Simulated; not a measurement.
# B2U, PBE: a self-consistent calculation at fixed positions

Program: an electronic-structure code (development build), plane waves with its own PAW datasets. The cell is a known structure type with other elements put in, at an estimated volume. It was generated, and needn't be a real material.

## Input

Lengths are in Å, energies in eV and positions fractional. Keys for the starting density, mixing and convergence are left out.

```yaml
crystal:
  lattice:
    - [1.603186, 2.7768, 0.0]
    - [-1.603186, 2.7768, 0.0]
    - [0.0, 0.0, 4.026961]
  atoms:
    - { symbol: B, position: [0.3333, 0.3334, 0.5] }
    - { symbol: B, position: [0.6666, 0.6667, 0.5] }
    - { symbol: U, position: [0.0, 0.0, 0.0] }
kpoints:
  mp_grid: { grid: [6, 6, 5], shift: [0.0, 0.0, 0.0] }
magnetization:
  spin_polarized: false
scf:
  occupations: { method: fermi_dirac, width: 0.0658 }
  lower_state_search: "off"
hamiltonian:
  pseudopotentials: { kind: paw }
  xc: pbe
basis:
  ecutwfc: 420
```

## Result

- Free energy: -14404.0135 eV per cell, -4801.3378 eV per atom (its zero depends on the PAW datasets)
- Energy extrapolated to zero smearing: -14403.9896 eV per cell
- Valence electrons: 20
- k-points at the start of the run: 39
- Spin: not polarised

Electrons near each atom are the smooth valence density's integral over a sphere (radii in Å: B 1.15, U 1.40). The spheres may overlap, only waves up to 11 Å⁻¹ are summed, and the values aren't ionic charges.

| Atom | Electrons |
|---|---|
| B 1 | 3.11 |
| B 2 | 3.11 |
| U 3 | 11.12 |

Long-wave Fourier components of the smooth valence density, as the integral over the cell of the density times exp(-iG·r), in electrons:

| h k l | d, Å | Re | Im |
|---|---|---|---|
| 0 0 1 | 4.027 | 4.15 | 0.00 |
| 1 1 0 | 2.777 | 3.40 | 0.00 |
| 0 1 0 | 2.777 | 3.40 | 0.00 |
| 1 0 0 | 2.777 | 3.40 | 0.00 |
| 1 1 1 | 2.286 | 3.73 | 0.00 |
| 1 1 -1 | 2.286 | 3.73 | 0.00 |
| 0 1 1 | 2.286 | 3.73 | 0.00 |
| 0 1 -1 | 2.286 | 3.73 | 0.00 |
| 1 0 1 | 2.286 | 3.73 | 0.00 |
| 1 0 -1 | 2.286 | 3.73 | 0.00 |
| 0 0 2 | 2.014 | 2.97 | 0.00 |
| 1 1 2 | 1.630 | 0.53 | 0.00 |
| 1 1 -2 | 1.630 | 0.53 | 0.00 |
| 0 1 2 | 1.630 | 0.53 | 0.00 |

This state isn't known to be the ground state.
